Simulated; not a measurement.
# Te4Cu6O12Br4, a composed functional: a self-consistent calculation at fixed positions

Program: an electronic-structure code (development build), plane waves with its own PAW datasets. The cell is strained, with displaced atoms. It was generated, and needn't be a real material.

## Input

Lengths are in Å, energies in eV and positions fractional. Keys for the starting density, mixing and convergence are left out.

```yaml
crystal:
  lattice:
    - [-6.923355, 3.207089, -4.559405]
    - [-8.168213, -6.256974, -0.151446]
    - [-1.367965, 3.210676, 4.487985]
  atoms:
    - { symbol: Te, position: [0.546834, 0.210908, 0.86695], spin: 0.0 }
    - { symbol: Te, position: [0.050835, 0.705836, 0.373944], spin: 0.0 }
    - { symbol: Te, position: [0.950706, 0.290556, 0.631601], spin: 0.0 }
    - { symbol: Te, position: [0.448172, 0.787575, 0.125257], spin: 0.0 }
    - { symbol: Cu, position: [0.776176, 0.86373, 0.944937], spin: 1.0 }
    - { symbol: Cu, position: [0.279345, 0.363911, 0.439849], spin: -1.0 }
    - { symbol: Cu, position: [0.718881, 0.639015, 0.555969], spin: 1.0 }
    - { symbol: Cu, position: [0.219181, 0.135005, 0.057008], spin: -1.0 }
    - { symbol: O, position: [0.625469, 0.009825, 0.787394], spin: 0.0 }
    - { symbol: O, position: [0.123848, 0.511319, 0.286028], spin: 0.0 }
    - { symbol: O, position: [0.572133, 0.795047, 0.404747], spin: 0.0 }
    - { symbol: O, position: [0.077184, 0.289085, 0.908304], spin: 0.0 }
    - { symbol: O, position: [0.876251, 0.491551, 0.707185], spin: 0.0 }
    - { symbol: O, position: [0.376357, 0.988362, 0.217672], spin: 0.0 }
    - { symbol: O, position: [0.931555, 0.704077, 0.090295], spin: 0.0 }
    - { symbol: O, position: [0.424106, 0.205925, 0.594758], spin: 0.0 }
    - { symbol: Cu, position: [0.995745, 0.499608, 0.004622], spin: 1.0 }
    - { symbol: Cu, position: [0.500237, 0.998811, 0.493715], spin: -1.0 }
    - { symbol: O, position: [0.615271, 0.756223, 0.897379], spin: 0.0 }
    - { symbol: O, position: [0.117773, 0.259638, 0.399878], spin: 0.0 }
    - { symbol: O, position: [0.884666, 0.736852, 0.594073], spin: 0.0 }
    - { symbol: O, position: [0.385742, 0.245648, 0.102733], spin: 0.0 }
    - { symbol: Br, position: [0.820261, 0.039608, 0.248772], spin: 0.0 }
    - { symbol: Br, position: [0.329023, 0.534154, 0.753753], spin: 0.0 }
    - { symbol: Br, position: [0.675258, 0.464006, 0.252348], spin: 0.0 }
    - { symbol: Br, position: [0.175962, 0.959307, 0.741397], spin: 0.0 }
kpoints:
  mp_grid: { grid: [3, 2, 3], shift: [0.0, 0.5, 0.0] }
magnetization:
  spin_polarized: true
scf:
  occupations: { method: fermi_dirac }
hamiltonian:
  pseudopotentials: { kind: paw }
  xc: { exchange: { slater: 0.25, rpw86: 0.75 }, correlation: pbesol }
basis:
  ecutwfc: 420
```

## Result

- Free energy: -85598.4419 eV per cell, -3292.2478 eV per atom (its zero depends on the PAW datasets)
- Energy extrapolated to zero smearing: -85598.3385 eV per cell
- Valence electrons: 278
- k-points at the start of the run: 9
- Spin: collinear

Electrons near each atom are the smooth valence density's integral over a sphere (radii in Å: Te 1.40, Cu 1.40, O 0.95, Br 1.40). The spheres may overlap, only waves up to 11 Å⁻¹ are summed, and the values aren't ionic charges. The spin moments are the program's own, from other spheres that don't overlap.

| Atom | Electrons | Spin moment, μB |
|---|---|---|
| Te 1 | 14.76 | 0.00 |
| Te 2 | 14.87 | 0.00 |
| Te 3 | 14.64 | 0.00 |
| Te 4 | 14.64 | 0.00 |
| Cu 5 | 18.73 | -0.37 |
| Cu 6 | 18.78 | -0.40 |
| Cu 7 | 18.84 | -0.37 |
| Cu 8 | 18.75 | -0.37 |
| O 9 | 5.75 | -0.02 |
| O 10 | 5.81 | -0.01 |
| O 11 | 5.72 | -0.01 |
| O 12 | 5.73 | -0.01 |
| O 13 | 5.75 | -0.01 |
| O 14 | 5.76 | -0.01 |
| O 15 | 5.73 | -0.01 |
| O 16 | 5.75 | -0.02 |
| Cu 17 | 18.94 | 0.31 |
| Cu 18 | 19.04 | 0.29 |
| O 19 | 5.70 | -0.04 |
| O 20 | 5.69 | -0.05 |
| O 21 | 5.72 | -0.04 |
| O 22 | 5.70 | -0.04 |
| Br 23 | 6.02 | -0.04 |
| Br 24 | 6.03 | -0.04 |
| Br 25 | 6.03 | -0.04 |
| Br 26 | 6.02 | -0.04 |

Long-wave Fourier components of the smooth valence density, as its integral over the cell times exp(-iG·r), in electrons:

| h k l | d, Å | Re | Im |
|---|---|---|---|
| 0 1 0 | 9.260 | -0.78 | 0.40 |
| 1 0 0 | 8.107 | -0.77 | -0.25 |
| 1 1 0 | 7.915 | -109 | -0.74 |
| 0 0 1 | 5.599 | -0.46 | -1.30 |
| 0 1 -1 | 5.207 | 4.53 | -0.70 |
| 1 -1 0 | 5.144 | 3.78 | 0.36 |
| 1 2 0 | 4.998 | 0.98 | -0.96 |
| 1 1 -1 | 4.780 | 0.40 | -1.88 |
| 1 0 1 | 4.739 | -21.8 | -0.04 |
| 0 2 0 | 4.630 | -19.7 | -0.65 |
| 1 0 -1 | 4.485 | 46.4 | 0.44 |
| 0 1 1 | 4.461 | 27.9 | 0.04 |
| 2 1 0 | 4.442 | -0.50 | -1.78 |
| 1 1 1 | 4.387 | 1.34 | 0.65 |

This state isn't known to be the ground state.
